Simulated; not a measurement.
# Hg8Cl8F, a composed functional: a self-consistent calculation at fixed positions

Program: an electronic-structure code (development build), plane waves with its own PAW datasets. The cell is a crystal's, with a point defect. It was generated, and needn't be a real material.

## Input

Lengths are in Å, energies in eV and positions fractional. Keys for the starting density, mixing and convergence are left out.

```yaml
crystal:
  lattice:
    - [7.255791, 4.167476, 0.006969]
    - [-4.846559, 8.351172, -0.007807]
    - [2.425019, 4.169325, 7.808382]
  atoms:
    - { symbol: Hg, position: [0.507388, 0.926016, 0.367729] }
    - { symbol: Hg, position: [0.479648, 0.418832, 0.357892] }
    - { symbol: Hg, position: [0.998392, 0.114486, 0.373654] }
    - { symbol: Hg, position: [0.000301, 0.63557, 0.383272] }
    - { symbol: Hg, position: [0.360245, 0.538535, 0.894485] }
    - { symbol: Hg, position: [0.338425, 0.022536, 0.909118] }
    - { symbol: Hg, position: [0.852714, 0.296523, 0.919131] }
    - { symbol: Hg, position: [0.941465, 0.75744, 0.860204] }
    - { symbol: Cl, position: [0.168163, 0.277914, 0.004498] }
    - { symbol: Cl, position: [0.204121, 0.734414, 0.967499] }
    - { symbol: Cl, position: [0.646849, 0.015789, 0.988248] }
    - { symbol: Cl, position: [0.68599, 0.515056, 0.983792] }
    - { symbol: Cl, position: [0.075805, 0.378221, 0.513399] }
    - { symbol: Cl, position: [0.048387, 0.866834, 0.532362] }
    - { symbol: Cl, position: [0.627445, 0.622306, 0.475036] }
    - { symbol: Cl, position: [0.580173, 0.116742, 0.512995] }
    - { symbol: F, position: [0.155578, 0.624139, 0.641823] }
kpoints:
  mp_grid: { grid: [3, 2, 3], shift: [0.0, 0.0, 0.5] }
magnetization:
  spin_polarized: false
scf:
  occupations: { method: methfessel_paxton, width: 0.0174 }
  lower_state_search: "off"
hamiltonian:
  pseudopotentials: { kind: paw }
  xc: { exchange: r2scan, correlation: pbesol }
basis:
  ecutwfc: 500
```

## Result

- Free energy: -120239.3477 eV per cell, -7072.9028 eV per atom (its zero depends on the PAW datasets)
- Energy extrapolated to zero smearing: -120239.3477 eV per cell
- Valence electrons: 223
- k-points at the start of the run: 10
- Spin: not polarised

Electrons near each atom are the smooth valence density's integral over a sphere (radii in Å: Hg 1.40, Cl 1.28, F 0.96). The spheres may overlap, only waves up to 11 Å⁻¹ are summed, and the values aren't ionic charges.

| Atom | Electrons |
|---|---|
| Hg 1 | 18.33 |
| Hg 2 | 18.37 |
| Hg 3 | 18.35 |
| Hg 4 | 18.31 |
| Hg 5 | 18.40 |
| Hg 6 | 18.40 |
| Hg 7 | 18.33 |
| Hg 8 | 18.33 |
| Cl 9 | 6.13 |
| Cl 10 | 6.22 |
| Cl 11 | 6.10 |
| Cl 12 | 6.16 |
| Cl 13 | 6.11 |
| Cl 14 | 6.13 |
| Cl 15 | 6.10 |
| Cl 16 | 6.12 |
| F 17 | 6.63 |

Long-wave Fourier components of the smooth valence density, as its integral over the cell times exp(-iG·r), in electrons:

| h k l | d, Å | Re | Im |
|---|---|---|---|
| 0 1 0 | 9.229 | -8.85 | 8.96 |
| 0 0 1 | 7.807 | 2.78 | -0.04 |
| 1 0 1 | 7.380 | 4.54 | 6.97 |
| 1 0 0 | 7.370 | 10.9 | -13.3 |
| 0 1 1 | 7.073 | -14.4 | -14.4 |
| 1 -1 0 | 6.208 | -14.9 | -7.82 |
| 1 1 1 | 6.185 | -0.32 | -9.00 |
| 1 -1 1 | 5.419 | 0.34 | -15.9 |
| 1 1 0 | 5.395 | 4.56 | 11.6 |
| 0 1 -1 | 5.248 | 8.83 | -0.58 |
| 0 2 0 | 4.614 | 19.1 | -14.6 |
| 0 2 1 | 4.610 | -6.02 | -7.70 |
| 1 -1 -1 | 4.443 | -16.1 | 7.53 |
| 1 1 2 | 4.439 | 0.25 | -7.05 |

This state isn't known to be the ground state.
